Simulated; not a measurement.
# SbH2, r2SCAN: a self-consistent calculation at fixed positions

Program: an electronic-structure code (development build), plane waves with its own PAW datasets. The cell is a known structure type with other elements put in, at an estimated volume. It was generated, and needn't be a real material.

## Input

Lengths are in Å, energies in eV and positions fractional. Keys for the starting density, mixing and convergence are left out.

```yaml
crystal:
  lattice:
    - [0.0, 2.627531, 2.627531]
    - [2.627531, 0.0, 2.627531]
    - [2.627531, 2.627531, 0.0]
  atoms:
    - { symbol: Sb, position: [0.0, 0.0, 0.0] }
    - { symbol: H, position: [0.25, 0.25, 0.25] }
    - { symbol: H, position: [0.75, 0.75, 0.75] }
kpoints:
  mp_grid: { grid: [6, 6, 6], shift: [0.0, 0.0, 0.0] }
magnetization:
  spin_polarized: false
scf:
  occupations: { method: fermi_dirac }
  lower_state_search: "off"
hamiltonian:
  pseudopotentials: { kind: paw }
  xc: r2scan
basis:
  ecutwfc: 500
```

## Result

- Free energy: -6528.6539 eV per cell, -2176.2180 eV per atom (its zero depends on the PAW datasets)
- Energy extrapolated to zero smearing: -6528.6399 eV per cell
- Valence electrons: 17
- k-points at the start of the run: 16
- Spin: not polarised

Electrons near each atom are the smooth valence density's integral over a sphere (radii in Å: Sb 1.40, H 0.66). The spheres may overlap, only waves up to 11 Å⁻¹ are summed, and the values aren't ionic charges.

| Atom | Electrons |
|---|---|
| Sb 1 | 12.93 |
| H 2 | 0.59 |
| H 3 | 0.59 |

Long-wave Fourier components of the smooth valence density, as its integral over the cell times exp(-iG·r), in electrons:

| h k l | d, Å | Re | Im |
|---|---|---|---|
| 0 0 1 | 3.034 | 8.90 | 0.00 |
| 0 1 0 | 3.034 | 8.90 | 0.00 |
| 1 0 0 | 3.034 | 8.90 | 0.00 |
| 1 1 1 | 3.034 | 8.90 | 0.00 |
| 0 1 1 | 2.627 | 6.62 | 0.00 |
| 1 0 1 | 2.627 | 6.62 | 0.00 |
| 1 1 0 | 2.627 | 6.62 | 0.00 |
| 0 1 -1 | 1.858 | 6.09 | 0.00 |
| 1 0 -1 | 1.858 | 6.09 | 0.00 |
| 1 1 2 | 1.858 | 6.09 | 0.00 |
| 1 2 1 | 1.858 | 6.09 | 0.00 |
| 1 -1 0 | 1.858 | 6.09 | 0.00 |
| 2 1 1 | 1.858 | 6.09 | 0.00 |
| 0 1 2 | 1.585 | 4.29 | 0.00 |

This state isn't known to be the ground state.
